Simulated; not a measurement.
# FeNaF3, HSE06: a self-consistent calculation at fixed positions

Program: an electronic-structure code (development build), plane waves with its own PAW datasets. The cell is a known structure type with other elements put in, at an estimated volume. It was generated, and needn't be a real material.

## Input

Lengths are in Å, energies in eV and positions fractional. Keys for the starting density, mixing and convergence are left out.

```yaml
crystal:
  lattice:
    - [3.812361, 0.0, 0.0]
    - [0.0, 3.812361, 0.0]
    - [0.0, 0.0, 3.812361]
  atoms:
    - { symbol: Fe, position: [0.0, 0.0, 0.0] }
    - { symbol: Na, position: [0.5, 0.5, 0.5] }
    - { symbol: F, position: [0.5, 0.0, 0.0] }
    - { symbol: F, position: [0.0, 0.5, 0.0] }
    - { symbol: F, position: [0.0, 0.0, 0.5] }
kpoints:
  mp_grid: { grid: [3, 3, 3], shift: [0, 0, 0] }
magnetization:
  spin_polarized: false
scf:
  occupations: { method: methfessel_paxton, width: 0.0654 }
hamiltonian:
  pseudopotentials: { kind: paw }
  xc: hse06
basis:
  ecutwfc: 420
```

## Result

The hybrid ran on the mesh above. Its free energy and density were then corrected to a 5×5×5 mesh, by adding the change that a PBE run showed between the two meshes.

- Free energy: -8392.5768 eV per cell, -1678.5154 eV per atom (its zero depends on the PAW datasets)
- Valence electrons: 46
- k-points at the start of the run: 4
- Spin: not polarised

Electrons near each atom are the smooth valence density's integral over a sphere (radii in Å: Fe 1.40, Na 1.40, F 0.96). The spheres may overlap, only waves up to 11 Å⁻¹ are summed, and the values aren't ionic charges.

| Atom | Electrons |
|---|---|
| Fe 1 | 16.72 |
| Na 2 | 8.16 |
| F 3 | 6.82 |
| F 4 | 6.82 |
| F 5 | 6.82 |

Long-wave Fourier components of the smooth valence density, as the integral over the cell of the density times exp(-iG·r), in electrons:

| h k l | d, Å | Re | Im |
|---|---|---|---|
| 0 0 1 | 3.812 | 11.6 | 0.00 |
| 0 1 0 | 3.812 | 11.6 | 0.00 |
| 1 0 0 | 3.812 | 11.6 | 0.00 |
| 0 1 1 | 2.696 | 11.9 | 0.00 |
| 0 1 -1 | 2.696 | 11.9 | 0.00 |
| 1 0 1 | 2.696 | 11.9 | 0.00 |
| 1 0 -1 | 2.696 | 11.9 | 0.00 |
| 1 1 0 | 2.696 | 11.9 | 0.00 |
| 1 -1 0 | 2.696 | 11.9 | 0.00 |
| 1 1 1 | 2.201 | -9.68 | 0.00 |
| 1 1 -1 | 2.201 | -9.68 | 0.00 |
| 1 -1 1 | 2.201 | -9.68 | 0.00 |
| 1 -1 -1 | 2.201 | -9.68 | 0.00 |
| 0 0 2 | 1.906 | 24.6 | 0.00 |

This state isn't known to be the ground state. Spin polarisation was switched off, and a magnetic state may lie much lower.
